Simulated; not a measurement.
# Ta4Se8Ga, a composed functional: a self-consistent calculation at fixed positions

Program: an electronic-structure code (development build), plane waves with its own PAW datasets. The cell matches entry 4124107 of the Crystallography Open Database, at 1.019 times its volume per atom.

## Input

Lengths are in Å, energies in eV and positions fractional. Keys for the starting density, mixing and convergence are left out.

```yaml
crystal:
  lattice:
    - [0.0, 5.13261604, 5.13261604]
    - [5.13261604, 0.0, 5.13261604]
    - [5.13261604, 5.13261604, 0.0]
  atoms:
    - { symbol: Ta, position: [0.603, 0.603, 0.603] }
    - { symbol: Ta, position: [0.191, 0.603, 0.603] }
    - { symbol: Ta, position: [0.603, 0.603, 0.191] }
    - { symbol: Ta, position: [0.603, 0.191, 0.603] }
    - { symbol: Se, position: [0.8655, 0.8655, 0.8655] }
    - { symbol: Se, position: [0.4035, 0.8655, 0.8655] }
    - { symbol: Se, position: [0.8655, 0.8655, 0.4035] }
    - { symbol: Se, position: [0.8655, 0.4035, 0.8655] }
    - { symbol: Se, position: [0.3621, 0.3621, 0.3621] }
    - { symbol: Se, position: [0.9137, 0.3621, 0.3621] }
    - { symbol: Se, position: [0.3621, 0.3621, 0.9137] }
    - { symbol: Se, position: [0.3621, 0.9137, 0.3621] }
    - { symbol: Ga, position: [0.0, 0.0, 0.0] }
kpoints:
  mp_grid: { grid: [3, 3, 3], shift: [0.0, 0.0, 0.0] }
magnetization:
  spin_polarized: false
scf:
  occupations: { method: fermi_dirac }
  lower_state_search: "off"
hamiltonian:
  pseudopotentials: { kind: paw }
  xc: { exchange: { pbe: 0.71, slater: 0.29 }, correlation: pbe }
basis:
  ecutwfc: 420
```

## Result

- Free energy: -86566.9455 eV per cell, -6658.9958 eV per atom (its zero depends on the PAW datasets)
- Energy extrapolated to zero smearing: -86566.8597 eV per cell
- Valence electrons: 193
- k-points at the start of the run: 4
- Spin: not polarised

Electrons near each atom are the smooth valence density's integral over a sphere (radii in Å: Ta 1.40, Se 1.40, Ga 1.40). The spheres may overlap, only waves up to 11 Å⁻¹ are summed, and the values aren't ionic charges.

| Atom | Electrons |
|---|---|
| Ta 1 | 11.37 |
| Ta 2 | 11.37 |
| Ta 3 | 11.37 |
| Ta 4 | 11.37 |
| Se 5 | 15.15 |
| Se 6 | 15.15 |
| Se 7 | 15.15 |
| Se 8 | 15.15 |
| Se 9 | 15.24 |
| Se 10 | 15.24 |
| Se 11 | 15.24 |
| Se 12 | 15.24 |
| Ga 13 | 12.22 |

Long-wave Fourier components of the smooth valence density, as its integral over the cell times exp(-iG·r), in electrons:

| h k l | d, Å | Re | Im |
|---|---|---|---|
| 0 1 0 | 5.927 | -9.00 | 7.91 |
| 1 0 0 | 5.927 | -9.00 | 7.91 |
| 0 0 1 | 5.927 | -9.00 | 7.91 |
| 1 1 1 | 5.927 | -9.00 | -7.91 |
| 0 1 1 | 5.133 | 6.74 | 0.00 |
| 1 0 1 | 5.133 | 6.74 | 0.00 |
| 1 1 0 | 5.133 | 6.74 | 0.00 |
| 1 1 2 | 3.629 | 14.1 | 0.00 |
| 1 -1 0 | 3.629 | 14.1 | 0.00 |
| 0 1 -1 | 3.629 | 14.1 | 0.00 |
| 1 0 -1 | 3.629 | 14.1 | 0.00 |
| 1 2 1 | 3.629 | 14.1 | 0.00 |
| 2 1 1 | 3.629 | 14.1 | 0.00 |
| 0 2 1 | 3.095 | 15.2 | 10.0 |

This state isn't known to be the ground state.
